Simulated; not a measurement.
# CSm3Ge, r2SCAN: a self-consistent calculation at fixed positions

Program: an electronic-structure code (development build), plane waves with its own PAW datasets. The cell is a known structure type with other elements put in, then strained and with its atoms displaced. It was generated, and needn't be a real material.

## Input

Lengths are in Å, energies in eV and positions fractional. Keys for the starting density, mixing and convergence are left out.

```yaml
crystal:
  lattice:
    - [4.964359, -0.135591, 0.033098]
    - [-0.135591, 5.045826, 0.073496]
    - [0.033098, 0.073496, 4.972368]
  atoms:
    - { symbol: C, position: [0.434993, 0.481934, 0.558836] }
    - { symbol: Sm, position: [0.51553, 0.514058, 0.041091] }
    - { symbol: Sm, position: [0.884473, 0.451344, 0.510857] }
    - { symbol: Sm, position: [0.488246, 0.891254, 0.494949] }
    - { symbol: Ge, position: [0.980414, 0.018847, 0.048184] }
kpoints:
  mp_grid: { grid: [4, 4, 4], shift: [0.0, 0.5, 0.0] }
magnetization:
  spin_polarized: false
scf:
  occupations: { method: fermi_dirac }
  lower_state_search: standard
hamiltonian:
  pseudopotentials: { kind: paw }
  xc: r2scan
basis:
  ecutwfc: 500
```

## Result

- Free energy: -29314.6001 eV per cell, -5862.9200 eV per atom (its zero depends on the PAW datasets)
- Energy extrapolated to zero smearing: -29314.3839 eV per cell
- Valence electrons: 66
- k-points at the start of the run: 32
- Spin: not polarised

Electrons near each atom are the smooth valence density's integral over a sphere (radii in Å: C 1.06, Sm 1.40, Ge 1.40). The spheres may overlap, only waves up to 11 Å⁻¹ are summed, and the values aren't ionic charges.

| Atom | Electrons |
|---|---|
| C 1 | 3.87 |
| Sm 2 | 13.82 |
| Sm 3 | 13.88 |
| Sm 4 | 14.00 |
| Ge 5 | 12.76 |

Long-wave Fourier components of the smooth valence density, as its integral over the cell times exp(-iG·r), in electrons:

| h k l | d, Å | Re | Im |
|---|---|---|---|
| 0 1 0 | 5.039 | -5.98 | 3.39 |
| 0 0 1 | 4.970 | -4.41 | -5.06 |
| 1 0 0 | 4.958 | -6.55 | 8.61 |
| 1 -1 0 | 3.635 | 5.94 | 5.05 |
| 0 1 1 | 3.592 | 5.40 | -6.01 |
| 1 0 1 | 3.536 | 6.19 | -3.39 |
| 0 1 -1 | 3.487 | 4.61 | -0.80 |
| 1 0 -1 | 3.485 | 4.91 | -1.83 |
| 1 1 0 | 3.442 | 10.5 | -15.5 |
| 1 -1 -1 | 2.949 | 28.8 | 4.42 |
| 1 -1 1 | 2.919 | 30.2 | -4.34 |
| 1 1 1 | 2.871 | 24.6 | 6.12 |
| 1 1 -1 | 2.790 | 25.0 | 14.2 |
| 0 2 0 | 2.519 | 24.7 | 8.09 |

This state isn't known to be the ground state.
